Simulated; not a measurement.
# SrMg, r2SCAN0: a self-consistent calculation at fixed positions

Program: an electronic-structure code (development build), plane waves with its own PAW datasets. The cell is a known structure type with other elements put in, at an estimated volume. It was generated, and needn't be a real material.

## Input

Lengths are in Å, energies in eV and positions fractional. Keys for the starting density, mixing and convergence are left out.

```yaml
crystal:
  lattice:
    - [0.0, 2.801258, 2.801258]
    - [2.801258, 0.0, 2.801258]
    - [2.801258, 2.801258, 0.0]
  atoms:
    - { symbol: Sr, position: [0.0, 0.0, 0.0] }
    - { symbol: Mg, position: [0.5, 0.5, 0.5] }
kpoints:
  mp_grid: { grid: [3, 3, 3], shift: [0, 0, 0] }
magnetization:
  spin_polarized: false
scf:
  occupations: { method: fermi_dirac }
hamiltonian:
  pseudopotentials: { kind: paw }
  xc: r2scan0
basis:
  ecutwfc: 500
```

## Result

The hybrid ran on the mesh above. Its free energy and density were then corrected to a 6×6×6 mesh, by adding the change that an r2SCAN run showed between the two meshes.

- Free energy: -5477.5213 eV per cell, -2738.7606 eV per atom (its zero depends on the PAW datasets)
- Valence electrons: 20
- k-points at the start of the run: 4
- Spin: not polarised

Electrons near each atom are the smooth valence density's integral over a sphere (radii in Å: Sr 1.40, Mg 1.40). The spheres may overlap, only waves up to 11 Å⁻¹ are summed, and the values aren't ionic charges.

| Atom | Electrons |
|---|---|
| Sr 1 | 8.34 |
| Mg 2 | 9.25 |

Long-wave Fourier components of the smooth valence density, as its integral over the cell times exp(-iG·r), in electrons:

| h k l | d, Å | Re | Im |
|---|---|---|---|
| 0 0 1 | 3.235 | -2.31 | 0.00 |
| 0 1 0 | 3.235 | -2.31 | 0.00 |
| 1 0 0 | 3.235 | -2.31 | 0.00 |
| 1 1 1 | 3.235 | -2.31 | 0.00 |
| 0 1 1 | 2.801 | 11.0 | 0.00 |
| 1 0 1 | 2.801 | 11.0 | 0.00 |
| 1 1 0 | 2.801 | 11.0 | 0.00 |
| 0 1 -1 | 1.981 | 8.03 | 0.00 |
| 1 0 -1 | 1.981 | 8.03 | 0.00 |
| 1 1 2 | 1.981 | 8.03 | 0.00 |
| 1 -1 0 | 1.981 | 8.03 | 0.00 |
| 1 2 1 | 1.981 | 8.03 | 0.00 |
| 2 1 1 | 1.981 | 8.03 | 0.00 |
| 0 1 2 | 1.689 | -3.72 | 0.00 |

A later search on this cell and these settings reached a state 15 meV per atom lower, so the state above isn't the ground state.
